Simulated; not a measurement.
# B2YIr3, PBE +U: a self-consistent calculation at fixed positions

Program: an electronic-structure code (development build), plane waves with its own PAW datasets. The cell is strained, with displaced atoms. It was generated, and needn't be a real material.

## Input

Lengths are in Å, energies in eV and positions fractional. Keys for the starting density, mixing and convergence are left out.

```yaml
crystal:
  lattice:
    - [2.735522, 4.734781, -0.074421]
    - [2.731434, -4.732418, -0.038643]
    - [0.085185, 0.011807, -3.122548]
  atoms:
    - { symbol: B, position: [0.291113, 0.663637, 0.990691] }
    - { symbol: B, position: [0.665136, 0.347512, 0.988748] }
    - { symbol: "Y", position: [0.008517, 0.974071, 0.076853] }
    - { symbol: Ir, position: [0.502576, 0.027971, 0.562666] }
    - { symbol: Ir, position: [0.021584, 0.513352, 0.469662] }
    - { symbol: Ir, position: [0.483015, 0.472951, 0.481512] }
kpoints:
  mp_grid: { grid: [4, 4, 6], shift: [0.5, 0.0, 0.5] }
magnetization:
  spin_polarized: true
scf:
  occupations: { method: gaussian, width: 0.0277 }
hamiltonian:
  pseudopotentials: { kind: paw }
  xc: pbe
  hubbard:
    projectors: all-electron-ortho-atomic
    sites: [{ species: Ir, l: d, u_eff: 3.71 }]
basis:
  ecutwfc: 420
```

## Result

- Free energy: -39960.2963 eV per cell, -6660.0494 eV per atom (its zero depends on the PAW datasets)
- Energy extrapolated to zero smearing: -39960.2959 eV per cell
- Valence electrons: 68
- k-points at the start of the run: 48
- Spin: collinear, with every site's spin moment under 0.01 μB

Electrons near each atom are the smooth valence density's integral over a sphere (radii in Å: B 1.15, Y 1.40, Ir 1.40). The spheres may overlap, only waves up to 11 Å⁻¹ are summed, and the values aren't ionic charges.

| Atom | Electrons |
|---|---|
| B 1 | 3.32 |
| B 2 | 3.25 |
| Y 3 | 8.95 |
| Ir 4 | 16.46 |
| Ir 5 | 16.62 |
| Ir 6 | 16.43 |

Long-wave Fourier components of the smooth valence density, as its integral over the cell times exp(-iG·r), in electrons:

| h k l | d, Å | Re | Im |
|---|---|---|---|
| 1 -1 0 | 4.734 | -8.21 | -4.44 |
| 1 0 0 | 4.732 | -7.51 | -3.76 |
| 0 1 0 | 4.730 | -8.21 | -2.19 |
| 0 0 1 | 3.120 | -22.3 | -1.58 |
| 2 -1 0 | 2.733 | -2.61 | 2.10 |
| 1 -2 0 | 2.732 | -1.95 | -1.82 |
| 1 1 0 | 2.731 | -2.38 | 6.97 |
| 1 0 1 | 2.661 | 10.8 | -4.60 |
| 0 1 1 | 2.651 | 12.8 | 6.74 |
| 1 -1 1 | 2.614 | 10.5 | -4.41 |
| 1 -1 -1 | 2.596 | 10.1 | 5.03 |
| 0 1 -1 | 2.560 | 10.5 | -1.03 |
| 1 0 -1 | 2.552 | 11.3 | 7.50 |
| 2 -2 0 | 2.367 | 24.8 | -1.23 |

This state isn't known to be the ground state.
